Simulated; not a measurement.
# YPdSn3, PBE: a self-consistent calculation at fixed positions

Program: an electronic-structure code (development build), plane waves with its own PAW datasets. The cell is a known structure type with other elements put in, then strained and with its atoms displaced. It was generated, and needn't be a real material.

## Input

Lengths are in Å, energies in eV and positions fractional. Keys for the starting density, mixing and convergence are left out.

```yaml
crystal:
  lattice:
    - [0.023431, 4.702128, 0.027067]
    - [4.730293, 0.023431, -0.010369]
    - [2.389017, 2.331051, -5.573044]
  atoms:
    - { symbol: "Y", position: [0.992253, 0.976545, 0.003047] }
    - { symbol: Pd, position: [0.629313, 0.652487, 0.732065], spin: 1.0 }
    - { symbol: Sn, position: [0.728269, 0.220097, 0.506118] }
    - { symbol: Sn, position: [0.248176, 0.710496, 0.513418] }
    - { symbol: Sn, position: [0.424828, 0.399267, 0.172551] }
kpoints:
  mp_grid: { grid: [4, 4, 3], shift: [0.0, 0.5, 0.0] }
magnetization:
  spin_polarized: true
scf:
  occupations: { method: fermi_dirac }
hamiltonian:
  pseudopotentials: { kind: paw }
  xc: pbe
basis:
  ecutwfc: 420
```

## Result

- Free energy: -28895.8650 eV per cell, -5779.1730 eV per atom (its zero depends on the PAW datasets)
- Energy extrapolated to zero smearing: -28895.8244 eV per cell
- Valence electrons: 71
- k-points at the start of the run: 24
- Spin: collinear, with every site's spin moment under 0.01 μB

Electrons near each atom are the smooth valence density's integral over a sphere (radii in Å: Y 1.40, Pd 1.40, Sn 1.40). The spheres may overlap, only waves up to 11 Å⁻¹ are summed, and the values aren't ionic charges.

| Atom | Electrons |
|---|---|
| Y 1 | 8.69 |
| Pd 2 | 17.54 |
| Sn 3 | 12.34 |
| Sn 4 | 12.31 |
| Sn 5 | 12.42 |

Long-wave Fourier components of the smooth valence density, as its integral over the cell times exp(-iG·r), in electrons:

| h k l | d, Å | Re | Im |
|---|---|---|---|
| 0 0 1 | 5.581 | -11.2 | 6.61 |
| 0 1 1 | 4.362 | -13.0 | -4.08 |
| 1 0 0 | 4.351 | -13.5 | 6.01 |
| 0 1 0 | 4.348 | -10.3 | 6.60 |
| 1 0 1 | 4.315 | -8.95 | -4.82 |
| 1 1 1 | 3.351 | 9.84 | -3.97 |
| 1 -1 0 | 3.318 | 9.39 | 2.39 |
| 1 0 -1 | 2.934 | 14.7 | -0.68 |
| 0 1 2 | 2.931 | 13.4 | 0.90 |
| 0 1 -1 | 2.918 | 16.9 | -1.36 |
| 1 0 2 | 2.901 | 13.7 | 1.73 |
| 1 1 0 | 2.880 | 21.1 | 1.44 |
| 1 1 2 | 2.867 | 23.7 | 7.80 |
| 1 -1 -1 | 2.866 | 25.5 | -6.66 |

This state isn't known to be the ground state.
